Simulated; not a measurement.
# TiNi, a composed functional: a self-consistent calculation at fixed positions

Program: an electronic-structure code (development build), plane waves with its own PAW datasets. The cell is a known structure type with other elements put in, at an estimated volume. It was generated, and needn't be a real material.

## Input

Lengths are in Å, energies in eV and positions fractional. Keys for the starting density, mixing and convergence are left out.

```yaml
crystal:
  lattice:
    - [2.983869, 0.0, 0.0]
    - [0.0, 2.983869, 0.0]
    - [0.0, 0.0, 2.983869]
  atoms:
    - { symbol: Ti, position: [0.5, 0.5, 0.5] }
    - { symbol: Ni, position: [0.0, 0.0, 0.0] }
kpoints:
  mp_grid: { grid: [6, 6, 6], shift: [0.0, 0.0, 0.0] }
magnetization:
  spin_polarized: false
scf:
  occupations: { method: fermi_dirac }
  lower_state_search: "off"
hamiltonian:
  pseudopotentials: { kind: paw }
  xc: { exchange: { slater: 0.24, rpbe: 0.76 }, correlation: lyp }
basis:
  ecutwfc: 420
```

## Result

- Free energy: -8307.7233 eV per cell, -4153.8617 eV per atom (its zero depends on the PAW datasets)
- Energy extrapolated to zero smearing: -8307.6663 eV per cell
- Valence electrons: 30
- k-points at the start of the run: 20
- Spin: not polarised

Electrons near each atom are the smooth valence density's integral over a sphere (radii in Å: Ti 1.40, Ni 1.38). The spheres may overlap, only waves up to 11 Å⁻¹ are summed, and the values aren't ionic charges.

| Atom | Electrons |
|---|---|
| Ti 1 | 11.17 |
| Ni 2 | 17.95 |

Long-wave Fourier components of the smooth valence density, as its integral over the cell times exp(-iG·r), in electrons:

| h k l | d, Å | Re | Im |
|---|---|---|---|
| 0 0 1 | 2.984 | 6.34 | 0.00 |
| 0 1 0 | 2.984 | 6.34 | 0.00 |
| 1 0 0 | 2.984 | 6.34 | 0.00 |
| 0 1 1 | 2.110 | 16.0 | 0.00 |
| 0 1 -1 | 2.110 | 16.0 | 0.00 |
| 1 0 1 | 2.110 | 16.0 | 0.00 |
| 1 0 -1 | 2.110 | 16.0 | 0.00 |
| 1 1 0 | 2.110 | 16.0 | 0.00 |
| 1 -1 0 | 2.110 | 16.0 | 0.00 |
| 1 1 1 | 1.723 | 5.15 | 0.00 |
| 1 1 -1 | 1.723 | 5.15 | 0.00 |
| 1 -1 1 | 1.723 | 5.15 | 0.00 |
| 1 -1 -1 | 1.723 | 5.15 | 0.00 |
| 0 0 2 | 1.492 | 10.7 | 0.00 |

This state isn't known to be the ground state.
